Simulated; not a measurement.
# YBi, PBE: a self-consistent calculation at fixed positions

Program: an electronic-structure code (development build), plane waves with its own PAW datasets. The cell is a known structure type with other elements put in, at an estimated volume. It was generated, and needn't be a real material.

## Input

Lengths are in Å, energies in eV and positions fractional. Keys for the starting density, mixing and convergence are left out.

```yaml
crystal:
  lattice:
    - [0.0, 3.187029, 3.187029]
    - [3.187029, 0.0, 3.187029]
    - [3.187029, 3.187029, 0.0]
  atoms:
    - { symbol: "Y", position: [0.0, 0.0, 0.0] }
    - { symbol: Bi, position: [0.5, 0.5, 0.5] }
kpoints:
  mp_grid: { grid: [5, 5, 5], shift: [0.0, 0.0, 0.0] }
magnetization:
  spin_polarized: false
scf:
  occupations: { method: fermi_dirac, width: 0.02 }
  lower_state_search: "off"
hamiltonian:
  pseudopotentials: { kind: paw }
  xc: pbe
basis:
  ecutwfc: 420
```

## Result

- Free energy: -16247.0448 eV per cell, -8123.5224 eV per atom (its zero depends on the PAW datasets)
- Energy extrapolated to zero smearing: -16247.0441 eV per cell
- Valence electrons: 26
- k-points at the start of the run: 10
- Spin: not polarised

Electrons near each atom are the smooth valence density's integral over a sphere (radii in Å: Y 1.40, Bi 1.40). The spheres may overlap, only waves up to 11 Å⁻¹ are summed, and the values aren't ionic charges.

| Atom | Electrons |
|---|---|
| Y 1 | 8.77 |
| Bi 2 | 13.06 |

Long-wave Fourier components of the smooth valence density, as its integral over the cell times exp(-iG·r), in electrons:

| h k l | d, Å | Re | Im |
|---|---|---|---|
| 0 0 1 | 3.680 | -3.29 | 0.00 |
| 0 1 0 | 3.680 | -3.29 | 0.00 |
| 1 0 0 | 3.680 | -3.29 | 0.00 |
| 1 1 1 | 3.680 | -3.29 | 0.00 |
| 0 1 1 | 3.187 | 14.0 | 0.00 |
| 1 0 1 | 3.187 | 14.0 | 0.00 |
| 1 1 0 | 3.187 | 14.0 | 0.00 |
| 0 1 -1 | 2.254 | 8.87 | 0.00 |
| 1 0 -1 | 2.254 | 8.87 | 0.00 |
| 1 1 2 | 2.254 | 8.87 | 0.00 |
| 1 2 1 | 2.254 | 8.87 | 0.00 |
| 1 -1 0 | 2.254 | 8.87 | 0.00 |
| 2 1 1 | 2.254 | 8.87 | 0.00 |
| 1 1 -1 | 1.922 | -1.29 | 0.00 |

This state isn't known to be the ground state.
